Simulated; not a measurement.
# Hg4Na4F6, r2SCAN: a self-consistent calculation at fixed positions

Program: an electronic-structure code (development build), plane waves with its own PAW datasets. The cell is a known structure type with other elements put in, then strained and with its atoms displaced. It was generated, and needn't be a real material.

## Input

Lengths are in Å, energies in eV and positions fractional. Keys for the starting density, mixing and convergence are left out.

```yaml
crystal:
  lattice:
    - [6.346992, 0.03833, -0.013729]
    - [0.039199, 6.64747, 0.068449]
    - [-2.981734, 0.042092, 5.699777]
  atoms:
    - { symbol: Hg, position: [0.358939, 0.133309, 0.073686] }
    - { symbol: Hg, position: [0.646123, 0.621862, 0.414654] }
    - { symbol: Hg, position: [0.650518, 0.881287, 0.921215] }
    - { symbol: Hg, position: [0.330993, 0.364048, 0.577498] }
    - { symbol: Na, position: [0.135762, 0.828644, 0.409174] }
    - { symbol: Na, position: [0.842193, 0.322558, 0.092493] }
    - { symbol: Na, position: [0.872155, 0.140457, 0.577086] }
    - { symbol: Na, position: [0.143424, 0.664406, 0.894938] }
    - { symbol: F, position: [0.376612, 0.447018, 0.262639] }
    - { symbol: F, position: [0.617008, 0.897284, 0.234543] }
    - { symbol: F, position: [0.551382, 0.55473, 0.685987] }
    - { symbol: F, position: [0.393213, 0.082938, 0.772215] }
    - { symbol: F, position: [0.00857, 0.974787, 0.986333] }
    - { symbol: F, position: [0.989661, 0.540266, 0.5186] }
kpoints:
  mp_grid: { grid: [3, 3, 3], shift: [0.0, 0.0, 0.0] }
magnetization:
  spin_polarized: false
scf:
  occupations: { method: fermi_dirac }
  lower_state_search: "off"
hamiltonian:
  pseudopotentials: { kind: paw }
  xc: r2scan
basis:
  ecutwfc: 500
```

## Result

- Free energy: -66118.3702 eV per cell, -4722.7407 eV per atom (its zero depends on the PAW datasets)
- Energy extrapolated to zero smearing: -66118.3230 eV per cell
- Valence electrons: 158
- k-points at the start of the run: 14
- Spin: not polarised

Electrons near each atom are the smooth valence density's integral over a sphere (radii in Å: Hg 1.40, Na 1.40, F 0.96). The spheres may overlap, only waves up to 11 Å⁻¹ are summed, and the values aren't ionic charges.

| Atom | Electrons |
|---|---|
| Hg 1 | 18.77 |
| Hg 2 | 19.02 |
| Hg 3 | 18.90 |
| Hg 4 | 19.17 |
| Na 5 | 8.21 |
| Na 6 | 8.19 |
| Na 7 | 8.21 |
| Na 8 | 8.25 |
| F 9 | 6.82 |
| F 10 | 6.81 |
| F 11 | 6.93 |
| F 12 | 6.87 |
| F 13 | 6.73 |
| F 14 | 6.77 |

Long-wave Fourier components of the smooth valence density, as its integral over the cell times exp(-iG·r), in electrons:

| h k l | d, Å | Re | Im |
|---|---|---|---|
| 0 1 0 | 6.646 | 0.46 | 1.74 |
| 0 0 1 | 5.692 | -1.72 | 0.37 |
| 1 0 0 | 5.617 | -27.5 | -2.77 |
| 1 0 -1 | 5.469 | -7.17 | -0.74 |
| 0 1 1 | 4.369 | 43.6 | 0.10 |
| 1 1 0 | 4.333 | -22.0 | 6.35 |
| 0 1 -1 | 4.279 | 39.6 | -4.25 |
| 1 -1 0 | 4.248 | 25.6 | 1.19 |
| 1 -1 -1 | 4.224 | -14.6 | -0.13 |
| 1 1 -1 | 4.222 | -6.96 | 3.45 |
| 0 2 0 | 3.323 | 9.25 | -2.30 |
| 1 0 1 | 3.303 | 2.21 | 2.42 |
| 1 0 -2 | 3.213 | 30.6 | 0.34 |
| 2 0 -1 | 3.172 | 0.63 | -3.46 |

This state isn't known to be the ground state.
